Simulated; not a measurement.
# SeYb, a composed functional: a self-consistent calculation at fixed positions

Program: an electronic-structure code (development build), plane waves with its own PAW datasets. The cell matches entry 1010894 of the Crystallography Open Database, at 0.875 times its volume per atom.

## Input

Lengths are in Å, energies in eV and positions fractional. Keys for the starting density, mixing and convergence are left out.

```yaml
crystal:
  lattice:
    - [0.0, 2.806146, 2.806146]
    - [2.806146, 0.0, 2.806146]
    - [2.806146, 2.806146, 0.0]
  atoms:
    - { symbol: Se, position: [0.5, 0.5, 0.5] }
    - { symbol: Yb, position: [0.0, 0.0, 0.0] }
kpoints:
  mp_grid: { grid: [3, 3, 3], shift: [0, 0, 0] }
magnetization:
  spin_polarized: false
scf:
  occupations: { method: fermi_dirac }
hamiltonian:
  pseudopotentials: { kind: paw }
  xc: { exchange: pbesol, correlation: pbesol, exx: { coeff: 0.323 } }
basis:
  ecutwfc: 420
```

## Result

The hybrid ran on the mesh above. Its free energy and density were then corrected to a 6×6×6 mesh, by adding the change that a PBEsol run showed between the two meshes.

- Free energy: -19161.7848 eV per cell, -9580.8924 eV per atom (its zero depends on the PAW datasets)
- Valence electrons: 40
- k-points at the start of the run: 4
- Spin: not polarised

Electrons near each atom are the smooth valence density's integral over a sphere (radii in Å: Se 1.40, Yb 1.40). The spheres may overlap, only waves up to 11 Å⁻¹ are summed, and the values aren't ionic charges.

| Atom | Electrons |
|---|---|
| Se 1 | 15.32 |
| Yb 2 | 22.29 |

Long-wave Fourier components of the smooth valence density, as its integral over the cell times exp(-iG·r), in electrons:

| h k l | d, Å | Re | Im |
|---|---|---|---|
| 0 0 1 | 3.240 | 5.81 | 0.00 |
| 0 1 0 | 3.240 | 5.81 | 0.00 |
| 1 0 0 | 3.240 | 5.81 | 0.00 |
| 1 1 1 | 3.240 | 5.81 | 0.00 |
| 0 1 1 | 2.806 | 26.5 | 0.00 |
| 1 0 1 | 2.806 | 26.5 | 0.00 |
| 1 1 0 | 2.806 | 26.5 | 0.00 |
| 0 1 -1 | 1.984 | 19.6 | 0.00 |
| 1 0 -1 | 1.984 | 19.6 | 0.00 |
| 1 1 2 | 1.984 | 19.6 | 0.00 |
| 1 -1 0 | 1.984 | 19.6 | 0.00 |
| 1 2 1 | 1.984 | 19.6 | 0.00 |
| 2 1 1 | 1.984 | 19.6 | 0.00 |
| 0 1 2 | 1.692 | 3.37 | 0.00 |

This state isn't known to be the ground state.
